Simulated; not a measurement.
# Sn4In4Ba2, HSE06: a self-consistent calculation at fixed positions

Program: an electronic-structure code (development build), plane waves with its own PAW datasets. The cell is a known structure type with other elements put in, then strained and with its atoms displaced. It was generated, and needn't be a real material.

## Input

Lengths are in Å, energies in eV and positions fractional. Keys for the starting density, mixing and convergence are left out.

```yaml
crystal:
  lattice:
    - [5.058137, 0.063176, 0.120064]
    - [0.063176, 4.987488, 0.000204]
    - [0.290049, 0.000494, 12.445559]
  atoms:
    - { symbol: Sn, position: [0.998757, 0.514944, 0.872486] }
    - { symbol: Sn, position: [0.467284, 0.017482, 0.137394] }
    - { symbol: In, position: [0.006622, 0.487131, 0.6178] }
    - { symbol: In, position: [0.49553, 0.963059, 0.371892] }
    - { symbol: Ba, position: [0.000229, 0.516102, 0.243342] }
    - { symbol: Ba, position: [0.516044, 0.99981, 0.75109] }
    - { symbol: Sn, position: [0.981473, 0.013412, 0.499204] }
    - { symbol: Sn, position: [0.475175, 0.510917, 0.497668] }
    - { symbol: In, position: [0.996786, 0.969519, 0.000108] }
    - { symbol: In, position: [0.503922, 0.467565, 0.995386] }
kpoints:
  mp_grid: { grid: [2, 2, 1], shift: [0, 0, 0] }
magnetization:
  spin_polarized: false
scf:
  occupations: { method: fermi_dirac }
hamiltonian:
  pseudopotentials: { kind: paw }
  xc: hse06
basis:
  ecutwfc: 420
```

## Result

The hybrid ran on the mesh above. Its free energy and density were then corrected to a 4×4×2 mesh, by adding the change that a PBE run showed between the two meshes.

- Free energy: -58431.9880 eV per cell, -5843.1988 eV per atom (its zero depends on the PAW datasets)
- Valence electrons: 128
- k-points at the start of the run: 4
- Spin: not polarised

Electrons near each atom are the smooth valence density's integral over a sphere (radii in Å: Sn 1.40, In 1.40, Ba 1.40). The spheres may overlap, only waves up to 11 Å⁻¹ are summed, and the values aren't ionic charges.

| Atom | Electrons |
|---|---|
| Sn 1 | 12.29 |
| Sn 2 | 12.28 |
| In 3 | 11.53 |
| In 4 | 11.52 |
| Ba 5 | 7.32 |
| Ba 6 | 7.31 |
| Sn 7 | 12.24 |
| Sn 8 | 12.27 |
| In 9 | 11.44 |
| In 10 | 11.45 |

Long-wave Fourier components of the smooth valence density, as its integral over the cell times exp(-iG·r), in electrons:

| h k l | d, Å | Re | Im |
|---|---|---|---|
| 0 0 1 | 12.435 | -1.26 | -1.05 |
| 0 0 2 | 6.218 | 30.1 | 0.75 |
| 1 0 0 | 5.053 | 0.33 | -2.28 |
| 0 1 0 | 4.986 | -0.27 | 1.73 |
| 1 0 1 | 4.760 | -2.01 | 18.0 |
| 0 1 -1 | 4.629 | -1.32 | 17.2 |
| 0 1 1 | 4.627 | 1.17 | -19.2 |
| 1 0 -1 | 4.606 | 2.67 | -18.0 |
| 0 0 3 | 4.145 | -5.81 | 2.96 |
| 1 0 2 | 4.015 | 0.26 | -0.22 |
| 0 1 -2 | 3.891 | 2.29 | 1.07 |
| 0 1 2 | 3.888 | -7.08 | -2.64 |
| 1 0 -2 | 3.834 | 4.57 | -0.17 |
| 1 1 0 | 3.595 | -8.87 | 2.75 |

This state isn't known to be the ground state.
